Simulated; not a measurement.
# Tl6Tm2, PBE: a self-consistent calculation at fixed positions

Program: an electronic-structure code (development build), plane waves with its own PAW datasets. The cell matches entry 2311054 of the Crystallography Open Database, at 0.978 times its volume per atom.

## Input

Lengths are in Å, energies in eV and positions fractional. Keys for the starting density, mixing and convergence are left out.

```yaml
crystal:
  lattice:
    - [4.6216952, 4.6216952, 0.0]
    - [0.0, 4.6216952, 4.6216952]
    - [4.6216952, 0.0, 4.6216952]
  atoms:
    - { symbol: Tl, position: [0.0, 0.5, 0.0] }
    - { symbol: Tl, position: [0.5, 0.0, 0.5] }
    - { symbol: Tl, position: [0.0, 0.0, 0.5] }
    - { symbol: Tl, position: [0.5, 0.5, 0.0] }
    - { symbol: Tl, position: [0.0, 0.5, 0.5] }
    - { symbol: Tl, position: [0.5, 0.0, 0.0] }
    - { symbol: Tm, position: [0.0, 0.0, 0.0], spin: 2.0 }
    - { symbol: Tm, position: [0.5, 0.5, 0.5], spin: -2.0 }
kpoints:
  mp_grid: { grid: [4, 4, 4], shift: [0.0, 0.0, 0.0] }
magnetization:
  spin_polarized: true
scf:
  occupations: { method: fermi_dirac, width: 0.0192 }
hamiltonian:
  pseudopotentials: { kind: paw }
  xc: pbe
basis:
  ecutwfc: 420
```

## Result

- Free energy: -94489.2264 eV per cell, -11811.1533 eV per atom (its zero depends on the PAW datasets)
- Energy extrapolated to zero smearing: -94489.2191 eV per cell
- Valence electrons: 124
- k-points at the start of the run: 36 (the crystal's symmetry wasn't imposed)
- Spin: collinear
- Total spin moment of the cell: about 0.0 μB

Electrons near each atom are the smooth valence density's integral over a sphere (radii in Å: Tl 1.40, Tm 1.40). The spheres may overlap, only waves up to 11 Å⁻¹ are summed, and the values aren't ionic charges. The spin moments are the program's own, from other spheres that don't overlap.

| Atom | Electrons | Spin moment, μB |
|---|---|---|
| Tl 1 | 11.37 | 0.00 |
| Tl 2 | 11.37 | 0.00 |
| Tl 3 | 11.37 | 0.01 |
| Tl 4 | 11.37 | -0.01 |
| Tl 5 | 11.37 | 0.00 |
| Tl 6 | 11.37 | 0.00 |
| Tm 7 | 20.86 | 1.25 |
| Tm 8 | 20.86 | -1.25 |

Long-wave Fourier components of the smooth valence density, as its integral over the cell times exp(-iG·r), in electrons:

| h k l | d, Å | Re | Im |
|---|---|---|---|
| 0 1 1 | 4.622 | 18.7 | 0.00 |
| 1 0 1 | 4.622 | 18.7 | 0.00 |
| 1 1 0 | 4.622 | 18.7 | 0.00 |
| 0 1 -1 | 3.268 | 17.8 | 0.00 |
| 1 0 -1 | 3.268 | 17.8 | 0.00 |
| 1 1 2 | 3.268 | 17.8 | 0.00 |
| 1 -1 0 | 3.268 | 17.8 | 0.00 |
| 1 2 1 | 3.268 | 17.8 | 0.00 |
| 2 1 1 | 3.268 | 17.8 | 0.00 |
| 0 0 2 | 2.668 | 65.2 | 0.00 |
| 0 2 0 | 2.668 | 65.2 | 0.00 |
| 2 0 0 | 2.668 | 65.2 | 0.00 |
| 2 2 2 | 2.668 | 65.2 | 0.00 |
| 0 2 2 | 2.311 | 55.7 | 0.00 |

This state isn't known to be the ground state. An open f shell has many self-consistent states, and a run often ends in a higher one.
